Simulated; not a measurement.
# NaCoZr2F11, PBE: a self-consistent calculation at fixed positions

Program: an electronic-structure code (development build), plane waves with its own PAW datasets. The cell is strained, with displaced atoms. It was generated, and needn't be a real material.

## Input

Lengths are in Å, energies in eV and positions fractional. Keys for the starting density, mixing and convergence are left out.

```yaml
crystal:
  lattice:
    - [4.60457, 3.470352, -0.094975]
    - [4.497824, -3.326373, 0.11165]
    - [3.429839, 0.268103, -6.866288]
  atoms:
    - { symbol: Na, position: [0.936182, 0.017947, 0.0071] }
    - { symbol: Co, position: [0.019103, 0.007604, 0.484002] }
    - { symbol: Zr, position: [0.493957, 0.524366, 0.733846] }
    - { symbol: Zr, position: [0.470781, 0.485641, 0.207388] }
    - { symbol: F, position: [0.527819, 0.467148, 0.514259] }
    - { symbol: F, position: [0.317184, 0.666657, 0.000172] }
    - { symbol: F, position: [0.692154, 0.357428, 0.985352] }
    - { symbol: F, position: [0.247261, 0.249038, 0.349433] }
    - { symbol: F, position: [0.748688, 0.761278, 0.654687] }
    - { symbol: F, position: [0.274283, 0.258377, 0.875877] }
    - { symbol: F, position: [0.774066, 0.711079, 0.115205] }
    - { symbol: F, position: [0.180275, 0.832508, 0.695357] }
    - { symbol: F, position: [0.252898, 0.737088, 0.310469] }
    - { symbol: F, position: [0.763176, 0.171221, 0.349076] }
    - { symbol: F, position: [0.78634, 0.232667, 0.68837] }
kpoints:
  mp_grid: { grid: [4, 4, 3], shift: [0.0, 0.5, 0.5] }
magnetization:
  spin_polarized: false
scf:
  occupations: { method: fermi_dirac }
  lower_state_search: "off"
hamiltonian:
  pseudopotentials: { kind: paw }
  xc: pbe
basis:
  ecutwfc: 420
```

## Result

- Free energy: -23884.9721 eV per cell, -1592.3315 eV per atom (its zero depends on the PAW datasets)
- Energy extrapolated to zero smearing: -23884.8656 eV per cell
- Valence electrons: 127
- k-points at the start of the run: 24
- Spin: not polarised

Electrons near each atom are the smooth valence density's integral over a sphere (radii in Å: Na 1.40, Co 1.39, Zr 1.40, F 0.96). The spheres may overlap, only waves up to 11 Å⁻¹ are summed, and the values aren't ionic charges.

| Atom | Electrons |
|---|---|
| Na 1 | 8.61 |
| Co 2 | 16.50 |
| Zr 3 | 10.91 |
| Zr 4 | 11.13 |
| F 5 | 6.88 |
| F 6 | 6.79 |
| F 7 | 6.82 |
| F 8 | 6.80 |
| F 9 | 6.72 |
| F 10 | 6.72 |
| F 11 | 6.71 |
| F 12 | 6.71 |
| F 13 | 6.86 |
| F 14 | 6.70 |
| F 15 | 6.75 |

Long-wave Fourier components of the smooth valence density, as its integral over the cell times exp(-iG·r), in electrons:

| h k l | d, Å | Re | Im |
|---|---|---|---|
| 0 0 1 | 6.863 | -8.06 | 0.91 |
| 1 0 0 | 5.216 | -2.04 | 1.27 |
| 0 1 0 | 5.212 | -3.38 | -2.06 |
| 1 0 1 | 5.035 | -13.9 | 1.15 |
| 0 1 1 | 4.725 | -15.1 | 3.01 |
| 1 1 1 | 4.488 | -6.96 | 3.64 |
| 1 1 0 | 4.075 | 53.3 | 2.44 |
| 0 1 -1 | 3.745 | -11.8 | 3.04 |
| 1 0 -1 | 3.615 | -3.97 | 2.61 |
| 1 1 2 | 3.502 | 10.2 | -3.68 |
| 1 0 2 | 3.438 | 39.1 | 9.88 |
| 0 0 2 | 3.431 | 6.97 | -0.90 |
| 1 -1 0 | 3.392 | 34.4 | 0.54 |
| 0 1 2 | 3.240 | 38.1 | 3.28 |

This state isn't known to be the ground state.
